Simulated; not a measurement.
# Na6Mo2O6N2, PBE: a self-consistent calculation at fixed positions

Program: an electronic-structure code (development build), plane waves with its own PAW datasets. The cell is strained, with displaced atoms. It was generated, and needn't be a real material.

## Input

Lengths are in Å, energies in eV and positions fractional. Keys for the starting density, mixing and convergence are left out.

```yaml
crystal:
  lattice:
    - [7.479798, -0.033355, 0.019537]
    - [-0.028768, 6.18762, 0.108955]
    - [0.015203, 0.0983, 5.685707]
  atoms:
    - { symbol: Na, position: [0.244786, 0.339715, 0.98948] }
    - { symbol: Na, position: [0.259407, 0.682964, 0.498299] }
    - { symbol: Na, position: [0.760943, 0.339252, 0.98655] }
    - { symbol: Na, position: [0.744814, 0.670398, 0.47886] }
    - { symbol: Mo, position: [0.002747, 0.825247, 0.006421] }
    - { symbol: Mo, position: [0.503678, 0.187068, 0.50652] }
    - { symbol: O, position: [0.205449, 0.690287, 0.91637] }
    - { symbol: O, position: [0.291059, 0.317783, 0.400617] }
    - { symbol: O, position: [0.793796, 0.700674, 0.905296] }
    - { symbol: O, position: [0.721151, 0.309297, 0.39523] }
    - { symbol: Na, position: [0.504524, 0.828406, 0.987506] }
    - { symbol: Na, position: [0.999952, 0.162441, 0.478578] }
    - { symbol: "N", position: [0.496135, 0.166743, 0.814876] }
    - { symbol: "N", position: [0.004254, 0.834216, 0.309828] }
    - { symbol: O, position: [0.010103, 0.103671, 0.888694] }
    - { symbol: O, position: [0.513471, 0.902854, 0.415588] }
kpoints:
  mp_grid: { grid: [3, 3, 3], shift: [0.0, 0.0, 0.0] }
magnetization:
  spin_polarized: false
scf:
  occupations: { method: fermi_dirac }
  lower_state_search: "off"
hamiltonian:
  pseudopotentials: { kind: paw }
  xc: pbe
basis:
  ecutwfc: 420
```

## Result

- Free energy: -23013.2716 eV per cell, -1438.3295 eV per atom (its zero depends on the PAW datasets)
- Energy extrapolated to zero smearing: -23013.2716 eV per cell
- Valence electrons: 128
- k-points at the start of the run: 14
- Spin: not polarised

Electrons near each atom are the smooth valence density's integral over a sphere (radii in Å: Na 1.40, Mo 1.40, O 0.95, N 1.02). The spheres may overlap, only waves up to 11 Å⁻¹ are summed, and the values aren't ionic charges.

| Atom | Electrons |
|---|---|
| Na 1 | 8.42 |
| Na 2 | 8.36 |
| Na 3 | 8.36 |
| Na 4 | 8.40 |
| Mo 5 | 14.19 |
| Mo 6 | 13.82 |
| O 7 | 5.73 |
| O 8 | 5.67 |
| O 9 | 5.71 |
| O 10 | 5.68 |
| Na 11 | 8.34 |
| Na 12 | 8.40 |
| N 13 | 4.96 |
| N 14 | 5.03 |
| O 15 | 5.71 |
| O 16 | 5.69 |

Long-wave Fourier components of the smooth valence density, as its integral over the cell times exp(-iG·r), in electrons:

| h k l | d, Å | Re | Im |
|---|---|---|---|
| 1 0 0 | 7.479 | 0.80 | 0.29 |
| 0 1 0 | 6.185 | 7.89 | 0.67 |
| 0 0 1 | 5.683 | 0.16 | -0.43 |
| 1 -1 0 | 4.788 | 0.80 | -10.7 |
| 1 1 0 | 4.745 | 0.87 | 10.9 |
| 1 0 1 | 4.537 | 17.7 | -2.36 |
| 1 0 -1 | 4.513 | 15.5 | 0.36 |
| 0 1 1 | 4.259 | -0.53 | 13.9 |
| 0 1 -1 | 4.114 | -1.81 | 12.2 |
| 2 0 0 | 3.740 | 3.99 | -1.10 |
| 1 -1 -1 | 3.705 | 3.99 | 1.13 |
| 1 1 1 | 3.698 | 2.88 | -0.77 |
| 1 -1 1 | 3.620 | 3.72 | -1.59 |
| 1 1 -1 | 3.589 | 2.67 | 1.46 |

This state isn't known to be the ground state.
